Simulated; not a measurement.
# Ba4Sb4Tl2, r2SCAN: a self-consistent calculation at fixed positions

Program: an electronic-structure code (development build), plane waves with its own PAW datasets. The cell is a known structure type with other elements put in, at an estimated volume, with no exact symmetry. It was generated, and needn't be a real material.

## Input

Lengths are in Å, energies in eV and positions fractional. Keys for the starting density, mixing and convergence are left out.

```yaml
crystal:
  lattice:
    - [0.01946515, 0.14278328, 7.05926645]
    - [7.36119465, -3.59232861, 3.47450092]
    - [7.20315474, 3.3223735, -3.43462574]
  atoms:
    - { symbol: Ba, position: [0.323998, 0.063917, 0.651431] }
    - { symbol: Ba, position: [0.689875, 0.953565, 0.311484] }
    - { symbol: Ba, position: [0.221415, 0.655853, 0.061849] }
    - { symbol: Ba, position: [0.817525, 0.336986, 0.949866] }
    - { symbol: Sb, position: [0.269664, 0.821339, 0.392613] }
    - { symbol: Sb, position: [0.697834, 0.161082, 0.612916] }
    - { symbol: Sb, position: [0.208173, 0.389256, 0.818233] }
    - { symbol: Sb, position: [0.791777, 0.579355, 0.201365] }
    - { symbol: Tl, position: [0.230965, 0.493268, 0.495376] }
    - { symbol: Tl, position: [0.777084, 0.494028, 0.519182] }
kpoints:
  mp_grid: { grid: [4, 3, 3], shift: [0.0, 0.5, 0.0] }
magnetization:
  spin_polarized: false
scf:
  occupations: { method: gaussian, width: 0.0438 }
  lower_state_search: "off"
hamiltonian:
  pseudopotentials: { kind: paw }
  xc: r2scan
basis:
  ecutwfc: 500
```

## Result

- Free energy: -72778.1844 eV per cell, -7277.8184 eV per atom (its zero depends on the PAW datasets)
- Energy extrapolated to zero smearing: -72778.1821 eV per cell
- Valence electrons: 126
- k-points at the start of the run: 19
- Spin: not polarised

Electrons near each atom are the smooth valence density's integral over a sphere (radii in Å: Ba 1.40, Sb 1.40, Tl 1.40). The spheres may overlap, only waves up to 11 Å⁻¹ are summed, and the values aren't ionic charges.

| Atom | Electrons |
|---|---|
| Ba 1 | 7.39 |
| Ba 2 | 7.36 |
| Ba 3 | 7.35 |
| Ba 4 | 7.36 |
| Sb 5 | 13.21 |
| Sb 6 | 13.21 |
| Sb 7 | 13.37 |
| Sb 8 | 13.35 |
| Tl 9 | 11.60 |
| Tl 10 | 11.62 |

Long-wave Fourier components of the smooth valence density, as its integral over the cell times exp(-iG·r), in electrons:

| h k l | d, Å | Re | Im |
|---|---|---|---|
| 0 1 1 | 7.278 | 28.3 | 0.20 |
| 0 1 0 | 6.442 | -25.1 | -3.33 |
| 1 1 0 | 6.365 | -4.40 | 1.12 |
| 1 0 -1 | 6.332 | -1.76 | 1.82 |
| 0 0 1 | 6.251 | -25.9 | -0.56 |
| 1 0 0 | 5.094 | 2.34 | -0.86 |
| 1 1 -1 | 4.886 | 6.54 | 1.31 |
| 1 -1 -1 | 4.219 | 24.7 | 2.64 |
| 1 1 1 | 4.129 | -18.4 | -5.07 |
| 1 2 0 | 4.116 | 25.1 | 11.3 |
| 0 2 1 | 4.070 | -18.3 | -0.88 |
| 1 2 1 | 4.010 | -5.63 | -0.17 |
| 1 0 -2 | 3.999 | -21.6 | -8.52 |
| 1 -1 -2 | 3.985 | -1.45 | -1.94 |

This state isn't known to be the ground state.
